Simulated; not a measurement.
# Al2O2Cl2F, PBE: a self-consistent calculation at fixed positions

Program: an electronic-structure code (development build), plane waves with its own PAW datasets. The cell is a crystal's, with a point defect. It was generated, and needn't be a real material.

## Input

Lengths are in Å, energies in eV and positions fractional. Keys for the starting density, mixing and convergence are left out.

```yaml
crystal:
  lattice:
    - [3.820873, 0.016396, 0.001065]
    - [0.01635, 3.749747, 0.008468]
    - [0.002256, 0.017991, 7.967606]
  atoms:
    - { symbol: Al, position: [0.99242, 0.495974, 0.101906] }
    - { symbol: Al, position: [0.522465, 0.016298, 0.909436] }
    - { symbol: O, position: [0.021328, 0.023163, 0.957076] }
    - { symbol: O, position: [0.527717, 0.546262, 0.063019] }
    - { symbol: Cl, position: [0.946671, 0.971188, 0.320852] }
    - { symbol: Cl, position: [0.527837, 0.538008, 0.658611] }
    - { symbol: F, position: [0.511952, 0.543343, 0.375703] }
kpoints:
  mp_grid: { grid: [5, 5, 3], shift: [0.5, 0.0, 0.0] }
magnetization:
  spin_polarized: false
scf:
  occupations: { method: fermi_dirac }
  lower_state_search: "off"
hamiltonian:
  pseudopotentials: { kind: paw }
  xc: pbe
total_charge: -1
basis:
  ecutwfc: 420
```

## Result

- Free energy: -5175.8193 eV per cell, -739.4028 eV per atom (its zero depends on the PAW datasets)
- Energy extrapolated to zero smearing: -5175.8090 eV per cell
- Valence electrons: 40
- k-points at the start of the run: 38
- Spin: not polarised

Electrons near each atom are the smooth valence density's integral over a sphere (radii in Å: Al 1.40, O 0.95, Cl 1.28, F 0.96). The spheres may overlap, only waves up to 11 Å⁻¹ are summed, and the values aren't ionic charges.

| Atom | Electrons |
|---|---|
| Al 1 | 2.51 |
| Al 2 | 2.32 |
| O 3 | 5.75 |
| O 4 | 5.74 |
| Cl 5 | 6.23 |
| Cl 6 | 6.16 |
| F 7 | 6.68 |

Long-wave Fourier components of the smooth valence density, as its integral over the cell times exp(-iG·r), in electrons:

| h k l | d, Å | Re | Im |
|---|---|---|---|
| 0 0 1 | 7.968 | 3.42 | -6.15 |
| 0 0 2 | 3.984 | 3.58 | 4.62 |
| 1 0 0 | 3.821 | -6.29 | 3.13 |
| 0 1 0 | 3.750 | -5.67 | 4.12 |
| 1 0 1 | 3.446 | 6.27 | -1.40 |
| 1 0 -1 | 3.444 | 3.50 | -0.48 |
| 0 1 1 | 3.399 | 6.47 | -0.73 |
| 0 1 -1 | 3.387 | 3.10 | -2.05 |
| 1 0 2 | 2.758 | 0.20 | 3.42 |
| 1 0 -2 | 2.757 | -0.14 | -5.04 |
| 0 1 2 | 2.737 | 0.13 | 5.02 |
| 0 1 -2 | 2.724 | 0.02 | -5.65 |
| 1 1 0 | 2.688 | 17.6 | -4.55 |
| 1 -1 0 | 2.665 | 18.8 | 2.15 |

This state isn't known to be the ground state.
